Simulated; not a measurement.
# O7Be4TeF, a composed functional: a self-consistent calculation at fixed positions

Program: an electronic-structure code (development build), plane waves with its own PAW datasets. The cell is a crystal's, with a point defect. It was generated, and needn't be a real material.

## Input

Lengths are in Å, energies in eV and positions fractional. Keys for the starting density, mixing and convergence are left out.

```yaml
crystal:
  lattice:
    - [-0.050311, 3.944026, 3.884093]
    - [4.001601, -0.040438, 3.874221]
    - [3.997151, 3.929705, -0.035989]
  atoms:
    - { symbol: O, position: [0.740509, 0.756436, 0.750872] }
    - { symbol: O, position: [0.752372, 0.257471, 0.240704] }
    - { symbol: O, position: [0.749416, 0.247802, 0.758552] }
    - { symbol: O, position: [0.256105, 0.742696, 0.738384] }
    - { symbol: O, position: [0.251232, 0.744381, 0.243423] }
    - { symbol: O, position: [0.739222, 0.748494, 0.253573] }
    - { symbol: O, position: [0.257416, 0.262304, 0.730681] }
    - { symbol: Be, position: [0.622028, 0.612071, 0.630455] }
    - { symbol: Be, position: [0.119383, 0.629554, 0.613279] }
    - { symbol: Be, position: [0.638935, 0.621653, 0.118841] }
    - { symbol: Be, position: [0.619341, 0.124814, 0.63792] }
    - { symbol: Te, position: [0.994155, 0.997447, 0.000231] }
    - { symbol: F, position: [0.106616, 0.332404, 0.38912] }
kpoints:
  mp_grid: { grid: [4, 4, 4], shift: [0.0, 0.0, 0.0] }
magnetization:
  spin_polarized: false
scf:
  occupations: { method: tetrahedron }
  lower_state_search: "off"
hamiltonian:
  pseudopotentials: { kind: paw }
  xc: { exchange: pbe, correlation: pbe }
total_charge: -1
basis:
  ecutwfc: 420
```

## Result

- Free energy: -12127.6146 eV per cell, -932.8934 eV per atom (its zero depends on the PAW datasets)
- Valence electrons: 74
- k-points at the start of the run: 36
- Spin: not polarised

Electrons near each atom are the smooth valence density's integral over a sphere (radii in Å: O 0.95, Be 1.31, Te 1.40, F 0.96). The spheres may overlap, only waves up to 11 Å⁻¹ are summed, and the values aren't ionic charges.

| Atom | Electrons |
|---|---|
| O 1 | 5.87 |
| O 2 | 5.78 |
| O 3 | 5.86 |
| O 4 | 5.78 |
| O 5 | 5.79 |
| O 6 | 5.84 |
| O 7 | 5.79 |
| Be 8 | 3.65 |
| Be 9 | 3.65 |
| Be 10 | 3.80 |
| Be 11 | 3.58 |
| Te 12 | 14.77 |
| F 13 | 6.68 |

Long-wave Fourier components of the smooth valence density, as its integral over the cell times exp(-iG·r), in electrons:

| h k l | d, Å | Re | Im |
|---|---|---|---|
| 1 0 0 | 4.599 | 14.5 | 3.11 |
| 0 1 0 | 4.584 | 6.41 | 1.27 |
| 0 0 1 | 4.578 | 5.35 | 2.54 |
| 1 1 1 | 4.522 | 13.3 | -0.39 |
| 0 1 1 | 4.024 | 15.1 | 6.18 |
| 1 0 1 | 3.957 | 9.72 | 1.05 |
| 1 1 0 | 3.897 | 10.1 | -1.62 |
| 1 -1 0 | 2.841 | 5.13 | 6.64 |
| 1 0 -1 | 2.816 | 3.30 | 7.22 |
| 1 1 2 | 2.802 | 5.44 | -5.11 |
| 0 1 -1 | 2.786 | 9.29 | 1.69 |
| 1 2 1 | 2.783 | 7.08 | -3.95 |
| 2 1 1 | 2.767 | 9.08 | 2.71 |
| 1 -1 -1 | 2.431 | 4.15 | -6.55 |

This state isn't known to be the ground state.
